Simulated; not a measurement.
# Rb3Br6Sc, revPBE: a self-consistent calculation at fixed positions

Program: an electronic-structure code (development build), plane waves with its own PAW datasets. The cell is a known structure type with other elements put in, at an estimated volume. It was generated, and needn't be a real material.

## Input

Lengths are in Å, energies in eV and positions fractional. Keys for the starting density, mixing and convergence are left out.

```yaml
crystal:
  lattice:
    - [0.0, 5.472888, 5.472888]
    - [5.472888, 0.0, 5.472888]
    - [5.472888, 5.472888, 0.0]
  atoms:
    - { symbol: Rb, position: [0.25, 0.25, 0.25] }
    - { symbol: Rb, position: [0.75, 0.75, 0.75] }
    - { symbol: Rb, position: [0.5, 0.5, 0.5] }
    - { symbol: Br, position: [0.2299, 0.7701, 0.7701] }
    - { symbol: Br, position: [0.7701, 0.2299, 0.7701] }
    - { symbol: Br, position: [0.7701, 0.2299, 0.2299] }
    - { symbol: Br, position: [0.2299, 0.7701, 0.2299] }
    - { symbol: Br, position: [0.7701, 0.7701, 0.2299] }
    - { symbol: Br, position: [0.2299, 0.2299, 0.7701] }
    - { symbol: Sc, position: [0.0, 0.0, 0.0] }
kpoints:
  mp_grid: { grid: [3, 3, 3], shift: [0.0, 0.0, 0.0] }
magnetization:
  spin_polarized: false
scf:
  occupations: { method: fermi_dirac }
  lower_state_search: "off"
hamiltonian:
  pseudopotentials: { kind: paw }
  xc: revpbe
basis:
  ecutwfc: 420
```

## Result

- Free energy: -28697.3096 eV per cell, -2869.7310 eV per atom (its zero depends on the PAW datasets)
- Energy extrapolated to zero smearing: -28697.3096 eV per cell
- Valence electrons: 80
- k-points at the start of the run: 4
- Spin: not polarised

Electrons near each atom are the smooth valence density's integral over a sphere (radii in Å: Rb 1.40, Br 1.40, Sc 1.40). The spheres may overlap, only waves up to 11 Å⁻¹ are summed, and the values aren't ionic charges.

| Atom | Electrons |
|---|---|
| Rb 1 | 7.44 |
| Rb 2 | 7.44 |
| Rb 3 | 7.61 |
| Br 4 | 6.20 |
| Br 5 | 6.20 |
| Br 6 | 6.20 |
| Br 7 | 6.20 |
| Br 8 | 6.20 |
| Br 9 | 6.20 |
| Sc 10 | 9.83 |

Long-wave Fourier components of the smooth valence density, as its integral over the cell times exp(-iG·r), in electrons:

| h k l | d, Å | Re | Im |
|---|---|---|---|
| 0 0 1 | 6.319 | 6.45 | 0.00 |
| 0 1 0 | 6.319 | 6.45 | 0.00 |
| 1 0 0 | 6.319 | 6.45 | 0.00 |
| 1 1 1 | 6.319 | 6.45 | 0.00 |
| 0 1 1 | 5.473 | 13.5 | 0.00 |
| 1 0 1 | 5.473 | 13.5 | 0.00 |
| 1 1 0 | 5.473 | 13.5 | 0.00 |
| 0 1 -1 | 3.870 | 15.9 | 0.00 |
| 1 0 -1 | 3.870 | 15.9 | 0.00 |
| 1 1 2 | 3.870 | 15.9 | 0.00 |
| 1 -1 0 | 3.870 | 15.9 | 0.00 |
| 1 2 1 | 3.870 | 15.9 | 0.00 |
| 2 1 1 | 3.870 | 15.9 | 0.00 |
| 1 1 -1 | 3.300 | 1.23 | 0.00 |

This state isn't known to be the ground state.
